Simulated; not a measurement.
# S4Li2PbSi, PBE: a self-consistent calculation at fixed positions

Program: an electronic-structure code (development build), plane waves with its own PAW datasets. The cell is a crystal's, with a point defect. It was generated, and needn't be a real material.

## Input

Lengths are in Å, energies in eV and positions fractional. Keys for the starting density, mixing and convergence are left out.

```yaml
crystal:
  lattice:
    - [-3.213343, 3.21335, 3.831278]
    - [3.175895, -3.191232, 3.781506]
    - [3.199014, 3.176903, -3.812796]
  atoms:
    - { symbol: S, position: [0.746916, 0.259712, 0.507721] }
    - { symbol: Li, position: [0.245939, 0.748557, 0.501944] }
    - { symbol: Pb, position: [0.506774, 0.50426, 0.008008] }
    - { symbol: Si, position: [0.01426, 0.996288, 0.99293] }
    - { symbol: Li, position: [0.326848, 0.329357, 0.363765] }
    - { symbol: S, position: [0.663021, 0.044634, 0.007124] }
    - { symbol: S, position: [0.960522, 0.96206, 0.616653] }
    - { symbol: S, position: [0.034254, 0.668019, 0.00133] }
kpoints:
  mp_grid: { grid: [4, 4, 4], shift: [0.5, 0.5, 0.5] }
magnetization:
  spin_polarized: false
scf:
  occupations: { method: fermi_dirac }
  lower_state_search: "off"
hamiltonian:
  pseudopotentials: { kind: paw }
  xc: pbe
basis:
  ecutwfc: 420
```

## Result

- Free energy: -16559.6635 eV per cell, -2069.9579 eV per atom (its zero depends on the PAW datasets)
- Energy extrapolated to zero smearing: -16559.6346 eV per cell
- Valence electrons: 48
- k-points at the start of the run: 32
- Spin: not polarised

Electrons near each atom are the smooth valence density's integral over a sphere (radii in Å: S 1.32, Li 1.40, Pb 1.40, Si 1.40). The spheres may overlap, only waves up to 11 Å⁻¹ are summed, and the values aren't ionic charges.

| Atom | Electrons |
|---|---|
| S 1 | 5.19 |
| Li 2 | 2.72 |
| Pb 3 | 11.84 |
| Si 4 | 4.36 |
| Li 5 | 3.14 |
| S 6 | 5.37 |
| S 7 | 5.51 |
| S 8 | 5.54 |

Long-wave Fourier components of the smooth valence density, as its integral over the cell times exp(-iG·r), in electrons:

| h k l | d, Å | Re | Im |
|---|---|---|---|
| 1 0 -1 | 4.911 | -6.30 | -2.96 |
| 1 0 0 | 4.908 | -2.99 | 4.16 |
| 0 1 -1 | 4.880 | -6.09 | 1.40 |
| 0 1 0 | 4.864 | -3.10 | -0.18 |
| 1 -1 0 | 4.523 | 6.69 | -1.20 |
| 0 0 1 | 4.503 | 9.77 | 0.67 |
| 1 1 -1 | 3.806 | 1.35 | 0.95 |
| 1 -1 1 | 3.195 | 6.44 | -0.07 |
| 1 -1 -1 | 3.187 | 6.49 | -0.05 |
| 2 0 -1 | 2.928 | 12.2 | -7.61 |
| 1 1 -2 | 2.911 | 11.5 | 8.07 |
| 1 1 0 | 2.903 | 12.1 | 6.58 |
| 0 2 -1 | 2.897 | 11.9 | -7.73 |
| 2 -1 0 | 2.687 | -6.58 | -4.51 |

This state isn't known to be the ground state.
